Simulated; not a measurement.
# Ni2H4O4, PBE: a self-consistent calculation at fixed positions

Program: an electronic-structure code (development build), plane waves with its own PAW datasets. The cell is a slab in vacuum. It was generated, and needn't be a real material.

## Input

Lengths are in Å, energies in eV and positions fractional. Keys for the starting density, mixing and convergence are left out.

```yaml
crystal:
  lattice:
    - [2.991528, 0.0, 0.0]
    - [-0.159821, 5.03301, 0.0]
    - [0.0, 0.0, 20.15325226]
  atoms:
    - { symbol: Ni, position: [0.939266, 0.092397, 0.42176815] }
    - { symbol: Ni, position: [0.448369, 0.600115, 0.50216821] }
    - { symbol: H, position: [0.470409, 0.103517, 0.50388113] }
    - { symbol: H, position: [0.941239, 0.611454, 0.42652779] }
    - { symbol: H, position: [0.263227, 0.078174, 0.57823185] }
    - { symbol: O, position: [0.938005, 0.716837, 0.57386107] }
    - { symbol: O, position: [0.444431, 0.966929, 0.47735065] }
    - { symbol: O, position: [0.928209, 0.456026, 0.45265279] }
    - { symbol: H, position: [0.687066, 0.257924, 0.57062938] }
    - { symbol: O, position: [0.341917, 0.284775, 0.57600809] }
kpoints:
  mp_grid: { grid: [6, 4, 1], shift: [0.0, 0.0, 0.0] }
magnetization:
  spin_polarized: false
scf:
  occupations: { method: fermi_dirac, width: 0.04 }
  lower_state_search: "off"
hamiltonian:
  pseudopotentials: { kind: paw }
  xc: pbe
efield:
  axis: 3
  dipole_correction: true
  amplitude: -0.137
basis:
  ecutwfc: 420
```

## Result

- Free energy: -14004.9508 eV per cell, -1400.4951 eV per atom (its zero depends on the PAW datasets)
- Energy extrapolated to zero smearing: -14004.9247 eV per cell
- Valence electrons: 64
- k-points at the start of the run: 14
- Spin: not polarised

Electrons near each atom are the smooth valence density's integral over a sphere (radii in Å: Ni 1.38, H 0.66, O 0.95). The spheres may overlap, only waves up to 11 Å⁻¹ are summed, and the values aren't ionic charges.

| Atom | Electrons |
|---|---|
| Ni 1 | 17.71 |
| Ni 2 | 18.01 |
| H 3 | 1.37 |
| H 4 | 1.13 |
| H 5 | 0.84 |
| O 6 | 5.36 |
| O 7 | 5.97 |
| O 8 | 5.91 |
| H 9 | 0.86 |
| O 10 | 5.85 |

Long-wave Fourier components of the smooth valence density, as its integral over the cell times exp(-iG·r), in electrons:

| h k l | d, Å | Re | Im |
|---|---|---|---|
| 0 0 1 | 20.153 | -59.4 | -4.82 |
| 0 0 2 | 10.077 | 47.0 | 8.61 |
| 0 0 3 | 6.718 | -30.1 | -10.7 |
| 0 0 4 | 5.038 | 13.1 | 10.8 |
| 0 1 0 | 5.033 | -1.10 | -0.75 |
| 0 1 1 | 4.883 | -1.59 | -6.67 |
| 0 1 -1 | 4.883 | 6.08 | 5.80 |
| 0 1 2 | 4.503 | 1.41 | 14.4 |
| 0 1 -2 | 4.503 | -12.0 | -7.14 |
| 0 0 5 | 4.031 | 0.31 | -9.31 |
| 0 1 3 | 4.028 | 1.33 | -20.4 |
| 0 1 -3 | 4.028 | 17.3 | 4.59 |
| 0 1 4 | 3.561 | -5.59 | 23.1 |
| 0 1 -4 | 3.561 | -20.4 | 0.88 |

This state isn't known to be the ground state.
